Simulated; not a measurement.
# Co3Er, r2SCAN: a self-consistent calculation at fixed positions

Program: an electronic-structure code (development build), plane waves with its own PAW datasets. The cell is a known structure type with other elements put in, at an estimated volume. It was generated, and needn't be a real material.

## Input

Lengths are in Å, energies in eV and positions fractional. Keys for the starting density, mixing and convergence are left out.

```yaml
crystal:
  lattice:
    - [3.95603337, 0.0, 0.0]
    - [0.0, 3.95603337, 0.0]
    - [0.0, 0.0, 3.95603337]
  atoms:
    - { symbol: Co, position: [0.0, 0.5, 0.5], spin: 3.0 }
    - { symbol: Co, position: [0.5, 0.0, 0.5], spin: 3.0 }
    - { symbol: Co, position: [0.5, 0.5, 0.0], spin: 3.0 }
    - { symbol: Er, position: [0.0, 0.0, 0.0], spin: 3.0 }
kpoints:
  mp_grid: { grid: [5, 5, 5], shift: [0.0, 0.0, 0.0] }
magnetization:
  spin_polarized: true
scf:
  occupations: { method: fermi_dirac, width: 0.0141 }
hamiltonian:
  pseudopotentials: { kind: paw }
  xc: r2scan
basis:
  ecutwfc: 500
```

## Result

- Free energy: -27493.4203 eV per cell, -6873.3551 eV per atom (its zero depends on the PAW datasets)
- Energy extrapolated to zero smearing: -27493.4193 eV per cell
- Valence electrons: 73
- k-points at the start of the run: 63 (the crystal's symmetry wasn't imposed)
- Spin: collinear
- Total spin moment of the cell: about 0.9 μB

Electrons near each atom are the smooth valence density's integral over a sphere (radii in Å: Co 1.39, Er 1.40). The spheres may overlap, only waves up to 11 Å⁻¹ are summed, and the values aren't ionic charges. The spin moments are the program's own, from other spheres that don't overlap.

| Atom | Electrons | Spin moment, μB |
|---|---|---|
| Co 1 | 16.40 | 1.51 |
| Co 2 | 16.40 | 1.51 |
| Co 3 | 16.40 | 1.51 |
| Er 4 | 20.05 | -3.17 |

Long-wave Fourier components of the smooth valence density, as its integral over the cell times exp(-iG·r), in electrons:

| h k l | d, Å | Re | Im |
|---|---|---|---|
| 0 0 1 | 3.956 | 2.65 | 0.00 |
| 0 1 0 | 3.956 | 2.65 | 0.00 |
| 1 0 0 | 3.956 | 2.65 | 0.00 |
| 0 1 1 | 2.797 | 1.57 | 0.00 |
| 0 1 -1 | 2.797 | 1.57 | 0.00 |
| 1 0 1 | 2.797 | 1.57 | 0.00 |
| 1 0 -1 | 2.797 | 1.57 | 0.00 |
| 1 1 0 | 2.797 | 1.57 | 0.00 |
| 1 -1 0 | 2.797 | 1.57 | 0.00 |
| 1 1 1 | 2.284 | 43.4 | 0.00 |
| 1 1 -1 | 2.284 | 43.4 | 0.00 |
| 1 -1 1 | 2.284 | 43.4 | 0.00 |
| 1 -1 -1 | 2.284 | 43.4 | 0.00 |
| 0 0 2 | 1.978 | 38.3 | 0.00 |

This state isn't known to be the ground state. An open f shell has many self-consistent states, and a run often ends in a higher one.
